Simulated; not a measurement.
# Ge4Cu2Fe4, PBE with spin-orbit coupling: a self-consistent calculation at fixed positions

Program: an electronic-structure code (development build), plane waves with its own PAW datasets. The cell is strained, with displaced atoms. It was generated, and needn't be a real material.

## Input

Lengths are in Å, energies in eV and positions fractional. Keys for the starting density, mixing and convergence are left out.

```yaml
crystal:
  lattice:
    - [5.021808, -0.010387, 0.009188]
    - [-0.008283, 4.004006, 0.012185]
    - [0.012508, 0.020801, 6.941565]
  atoms:
    - { symbol: Ge, position: [0.253727, 0.486871, 0.811327] }
    - { symbol: Ge, position: [0.756133, 0.509276, 0.200079] }
    - { symbol: Cu, position: [0.999658, 0.00591, 0.99596] }
    - { symbol: Cu, position: [0.501435, 0.998609, 0.99254] }
    - { symbol: Fe, position: [0.252552, 0.494759, 0.157386] }
    - { symbol: Fe, position: [0.759098, 0.499648, 0.848846] }
    - { symbol: Fe, position: [0.005477, 0.495639, 0.507671] }
    - { symbol: Fe, position: [0.501157, 0.491734, 0.495575] }
    - { symbol: Ge, position: [0.25616, 0.992945, 0.379222] }
    - { symbol: Ge, position: [0.747055, 0.999796, 0.610015] }
kpoints:
  mp_grid: { grid: [4, 5, 3], shift: [0.5, 0.0, 0.0] }
magnetization:
  noncollinear: true
  spin_orbit: true
scf:
  occupations: { method: fermi_dirac }
hamiltonian:
  pseudopotentials: { kind: paw_fr }
  xc: pbe
basis:
  ecutwfc: 420
```

## Result

- Free energy: -48354.4747 eV per cell, -4835.4475 eV per atom (its zero depends on the PAW datasets)
- Energy extrapolated to zero smearing: -48354.2899 eV per cell
- Valence electrons: 158
- k-points at the start of the run: 30
- Spin: spinor wavefunctions, with every site's spin moment under 0.01 μB

Electrons near each atom are the smooth valence density's integral over a sphere (radii in Å: Ge 1.40, Cu 1.40, Fe 1.40). The spheres may overlap, only waves up to 11 Å⁻¹ are summed, and the values aren't ionic charges.

| Atom | Electrons |
|---|---|
| Ge 1 | 13.18 |
| Ge 2 | 13.09 |
| Cu 3 | 18.70 |
| Cu 4 | 18.68 |
| Fe 5 | 15.96 |
| Fe 6 | 15.94 |
| Fe 7 | 16.10 |
| Fe 8 | 16.12 |
| Ge 9 | 13.06 |
| Ge 10 | 13.04 |

Long-wave Fourier components of the smooth valence density, as its integral over the cell times exp(-iG·r), in electrons:

| h k l | d, Å | Re | Im |
|---|---|---|---|
| 0 0 1 | 6.941 | 12.5 | 0.31 |
| 1 0 0 | 5.022 | 0.07 | -0.22 |
| 1 0 1 | 4.076 | -14.7 | 0.67 |
| 1 0 -1 | 4.062 | 16.5 | -1.27 |
| 0 1 0 | 4.004 | -20.1 | -1.73 |
| 0 1 1 | 3.477 | 20.3 | 0.72 |
| 0 0 2 | 3.471 | 33.3 | 3.39 |
| 0 1 -1 | 3.459 | 17.6 | -1.07 |
| 1 -1 0 | 3.137 | 0.12 | 0.86 |
| 1 1 0 | 3.124 | -2.54 | 0.13 |
| 1 -1 -1 | 2.861 | 12.8 | 1.59 |
| 1 0 2 | 2.860 | 9.34 | -1.01 |
| 1 1 1 | 2.857 | -12.5 | -2.50 |
| 1 -1 1 | 2.856 | -10.7 | -0.36 |

A later search on this cell and these settings reached a state 40 meV per atom lower, so the state above isn't the ground state.
